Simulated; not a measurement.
# F23Ti4Ag4, PBE: a self-consistent calculation at fixed positions

Program: an electronic-structure code (development build), plane waves with its own PAW datasets. The cell is a crystal's, with a point defect. It was generated, and needn't be a real material.

## Input

Lengths are in Å, energies in eV and positions fractional. Keys for the starting density, mixing and convergence are left out.

```yaml
crystal:
  lattice:
    - [5.297664, 3.079999, -4.998687]
    - [0.151713, 6.109884, 4.956065]
    - [4.992148, -3.00533, 4.986559]
  atoms:
    - { symbol: F, position: [0.431634, 0.22657, 0.929021] }
    - { symbol: F, position: [0.431747, 0.714489, 0.434055] }
    - { symbol: F, position: [0.918038, 0.214045, 0.425263] }
    - { symbol: F, position: [0.924265, 0.72024, 0.927835] }
    - { symbol: F, position: [0.063555, 0.281442, 0.063526] }
    - { symbol: F, position: [0.076552, 0.779879, 0.556961] }
    - { symbol: F, position: [0.572592, 0.272624, 0.579307] }
    - { symbol: F, position: [0.568836, 0.781202, 0.076242] }
    - { symbol: Ti, position: [0.002273, 0.005046, 0.488846] }
    - { symbol: Ti, position: [0.004377, 0.506425, 0.996332] }
    - { symbol: Ti, position: [0.497232, 0.995094, 0.990501] }
    - { symbol: Ti, position: [0.502337, 0.496256, 0.495586] }
    - { symbol: F, position: [0.276626, 0.939566, 0.062799] }
    - { symbol: F, position: [0.773071, 0.439848, 0.056035] }
    - { symbol: F, position: [0.775931, 0.945036, 0.563751] }
    - { symbol: F, position: [0.228071, 0.054399, 0.444002] }
    - { symbol: F, position: [0.233571, 0.562514, 0.938089] }
    - { symbol: F, position: [0.721233, 0.054788, 0.943052] }
    - { symbol: F, position: [0.727386, 0.555559, 0.437387] }
    - { symbol: F, position: [0.068366, 0.058638, 0.728324] }
    - { symbol: F, position: [0.060054, 0.564046, 0.226558] }
    - { symbol: F, position: [0.559962, 0.058787, 0.238163] }
    - { symbol: F, position: [0.565245, 0.559252, 0.736135] }
    - { symbol: F, position: [0.427344, 0.436493, 0.261599] }
    - { symbol: F, position: [0.436524, 0.926948, 0.76316] }
    - { symbol: F, position: [0.943717, 0.431457, 0.771724] }
    - { symbol: F, position: [0.926868, 0.931607, 0.255563] }
    - { symbol: Ag, position: [0.994963, 0.003807, 0.996036] }
    - { symbol: Ag, position: [0.002244, 0.49755, 0.505006] }
    - { symbol: Ag, position: [0.495532, 0.997309, 0.502186] }
    - { symbol: Ag, position: [0.510073, 0.497043, 0.013977] }
kpoints:
  mp_grid: { grid: [3, 3, 3], shift: [0.0, 0.0, 0.0] }
magnetization:
  spin_polarized: false
scf:
  occupations: { method: tetrahedron }
  lower_state_search: "off"
hamiltonian:
  pseudopotentials: { kind: paw }
  xc: pbe
basis:
  ecutwfc: 420
```

## Result

- Free energy: -58966.7310 eV per cell, -1902.1526 eV per atom (its zero depends on the PAW datasets)
- Valence electrons: 285
- k-points at the start of the run: 14
- Spin: not polarised

Electrons near each atom are the smooth valence density's integral over a sphere (radii in Å: F 0.96, Ti 1.40, Ag 1.40). The spheres may overlap, only waves up to 11 Å⁻¹ are summed, and the values aren't ionic charges.

| Atom | Electrons |
|---|---|
| F 1 | 6.69 |
| F 2 | 6.69 |
| F 3 | 6.70 |
| F 4 | 6.70 |
| F 5 | 6.71 |
| F 6 | 6.69 |
| F 7 | 6.68 |
| F 8 | 6.71 |
| Ti 9 | 12.10 |
| Ti 10 | 12.24 |
| Ti 11 | 12.11 |
| Ti 12 | 11.73 |
| F 13 | 6.68 |
| F 14 | 6.69 |
| F 15 | 6.67 |
| F 16 | 6.71 |
| F 17 | 6.68 |
| F 18 | 6.70 |
| F 19 | 6.67 |
| F 20 | 6.68 |
| F 21 | 6.71 |
| F 22 | 6.67 |
| F 23 | 6.67 |
| F 24 | 6.70 |
| F 25 | 6.71 |
| F 26 | 6.71 |
| F 27 | 6.68 |
| Ag 28 | 17.77 |
| Ag 29 | 17.78 |
| Ag 30 | 17.83 |
| Ag 31 | 17.83 |

Long-wave Fourier components of the smooth valence density, as the integral over the cell of the density times exp(-iG·r), in electrons:

| h k l | d, Å | Re | Im |
|---|---|---|---|
| 1 0 0 | 7.825 | 0.20 | 7.72 |
| 0 1 0 | 7.795 | 6.60 | 2.67 |
| 0 0 1 | 7.562 | 7.17 | -2.88 |
| 1 0 -1 | 5.793 | 1.05 | -4.94 |
| 0 1 1 | 5.748 | -7.02 | 1.41 |
| 1 -1 0 | 5.723 | -4.67 | -5.07 |
| 1 1 0 | 5.342 | 2.18 | -7.34 |
| 0 1 -1 | 5.155 | -7.30 | -5.18 |
| 1 0 1 | 5.141 | -2.21 | -2.41 |
| 1 -1 -1 | 4.980 | 6.19 | 9.51 |
| 1 1 -1 | 4.377 | 0.41 | 8.23 |
| 1 1 1 | 4.349 | 6.81 | 4.39 |
| 1 -1 1 | 4.236 | 19.1 | 1.33 |
| 2 0 0 | 3.913 | 114 | -1.27 |

This state isn't known to be the ground state.
